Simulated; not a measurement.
# Pr4As4, r2SCAN: a self-consistent calculation at fixed positions

Program: an electronic-structure code (development build), plane waves with its own PAW datasets. The cell is strained, with displaced atoms. It was generated, and needn't be a real material.

## Input

Lengths are in Å, energies in eV and positions fractional. Keys for the starting density, mixing and convergence are left out.

```yaml
crystal:
  lattice:
    - [-2.963923, 5.764525, 3.015948]
    - [2.678471, -2.878586, 5.73909]
    - [3.074665, 3.005063, -0.134858]
  atoms:
    - { symbol: Pr, position: [0.991497, 0.985345, 0.032703] }
    - { symbol: Pr, position: [0.009056, 0.476895, 0.477618] }
    - { symbol: Pr, position: [0.504249, 0.76246, 0.748073] }
    - { symbol: Pr, position: [0.508991, 0.24163, 0.238086] }
    - { symbol: As, position: [0.260373, 0.37725, 0.860055] }
    - { symbol: As, position: [0.257186, 0.866197, 0.358575] }
    - { symbol: As, position: [0.756045, 0.128484, 0.620915] }
    - { symbol: As, position: [0.750495, 0.633528, 0.129194] }
kpoints:
  mp_grid: { grid: [3, 3, 4], shift: [0.0, 0.5, 0.0] }
magnetization:
  spin_polarized: false
scf:
  occupations: { method: fermi_dirac }
  lower_state_search: standard
hamiltonian:
  pseudopotentials: { kind: paw }
  xc: r2scan
basis:
  ecutwfc: 500
```

## Result

- Free energy: -47260.9798 eV per cell, -5907.6225 eV per atom (its zero depends on the PAW datasets)
- Energy extrapolated to zero smearing: -47260.3607 eV per cell
- Valence electrons: 112
- k-points at the start of the run: 19
- Spin: not polarised

Electrons near each atom are the smooth valence density's integral over a sphere (radii in Å: Pr 1.40, As 1.40). The spheres may overlap, only waves up to 11 Å⁻¹ are summed, and the values aren't ionic charges.

| Atom | Electrons |
|---|---|
| Pr 1 | 10.42 |
| Pr 2 | 10.41 |
| Pr 3 | 10.42 |
| Pr 4 | 10.40 |
| As 5 | 14.27 |
| As 6 | 14.30 |
| As 7 | 14.38 |
| As 8 | 14.29 |

Long-wave Fourier components of the smooth valence density, as its integral over the cell times exp(-iG·r), in electrons:

| h k l | d, Å | Re | Im |
|---|---|---|---|
| 0 1 0 | 6.883 | 1.10 | 0.39 |
| 1 0 0 | 6.847 | -0.97 | 0.89 |
| 1 -1 0 | 5.234 | -1.14 | 2.71 |
| 1 1 0 | 4.547 | -0.09 | 1.28 |
| 0 0 1 | 4.161 | 0.06 | -3.29 |
| 1 0 1 | 4.033 | -0.41 | -2.26 |
| 1 -1 1 | 3.617 | -0.34 | -2.36 |
| 0 1 -1 | 3.565 | -17.8 | 3.91 |
| 0 1 1 | 3.556 | 3.29 | 0.89 |
| 0 2 0 | 3.442 | -2.86 | 3.48 |
| 2 0 0 | 3.424 | -17.7 | 2.21 |
| 1 1 1 | 3.357 | -17.9 | 0.82 |
| 1 -2 0 | 3.264 | -18.3 | -2.27 |
| 2 -1 0 | 3.252 | 0.86 | 2.57 |

This state isn't known to be the ground state.
